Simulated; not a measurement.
# Ge4Zn2, PBE: a self-consistent calculation at fixed positions

Program: an electronic-structure code (development build), plane waves with its own PAW datasets. The cell is a known structure type with other elements put in, then strained and with its atoms displaced. It was generated, and needn't be a real material.

## Input

Lengths are in Å, energies in eV and positions fractional. Keys for the starting density, mixing and convergence are left out.

```yaml
crystal:
  lattice:
    - [-0.102101, 3.927649, 0.034459]
    - [3.822161, -0.102101, 0.040324]
    - [1.792152, 1.854768, -6.532592]
  atoms:
    - { symbol: Ge, position: [0.419298, 0.390044, 0.180639] }
    - { symbol: Ge, position: [0.149893, 0.628937, 0.684421] }
    - { symbol: Ge, position: [0.303456, 0.846312, 0.326243] }
    - { symbol: Ge, position: [0.605399, 0.58483, 0.827851] }
    - { symbol: Zn, position: [0.027967, 0.991238, 0.974071] }
    - { symbol: Zn, position: [0.769426, 0.311041, 0.478887] }
kpoints:
  mp_grid: { grid: [5, 5, 3], shift: [0.0, 0.5, 0.5] }
magnetization:
  spin_polarized: false
scf:
  occupations: { method: fermi_dirac }
  lower_state_search: "off"
hamiltonian:
  pseudopotentials: { kind: paw }
  xc: pbe
basis:
  ecutwfc: 420
```

## Result

- Free energy: -23812.2800 eV per cell, -3968.7133 eV per atom (its zero depends on the PAW datasets)
- Energy extrapolated to zero smearing: -23812.2506 eV per cell
- Valence electrons: 80
- k-points at the start of the run: 38
- Spin: not polarised

Electrons near each atom are the smooth valence density's integral over a sphere (radii in Å: Ge 1.40, Zn 1.40). The spheres may overlap, only waves up to 11 Å⁻¹ are summed, and the values aren't ionic charges.

| Atom | Electrons |
|---|---|
| Ge 1 | 13.63 |
| Ge 2 | 13.57 |
| Ge 3 | 13.61 |
| Ge 4 | 13.53 |
| Zn 5 | 11.22 |
| Zn 6 | 11.21 |

Long-wave Fourier components of the smooth valence density, as its integral over the cell times exp(-iG·r), in electrons:

| h k l | d, Å | Re | Im |
|---|---|---|---|
| 0 0 1 | 6.568 | 0.34 | 0.40 |
| 1 0 0 | 3.778 | -4.80 | -9.89 |
| 1 0 1 | 3.740 | -11.1 | 9.62 |
| 0 1 0 | 3.687 | -13.0 | 7.09 |
| 0 1 1 | 3.645 | -6.55 | -9.28 |
| 0 0 2 | 3.284 | -8.10 | 6.65 |
| 1 0 -1 | 2.949 | 8.22 | -11.7 |
| 0 1 -1 | 2.909 | 14.6 | 11.0 |
| 1 0 2 | 2.896 | 7.83 | 12.9 |
| 0 1 2 | 2.847 | 7.23 | -4.97 |
| 1 -1 0 | 2.811 | 0.24 | -8.13 |
| 1 1 1 | 2.666 | 0.81 | -0.67 |
| 1 -1 1 | 2.587 | 26.4 | 1.23 |
| 1 -1 -1 | 2.582 | 33.5 | -1.95 |

This state isn't known to be the ground state.
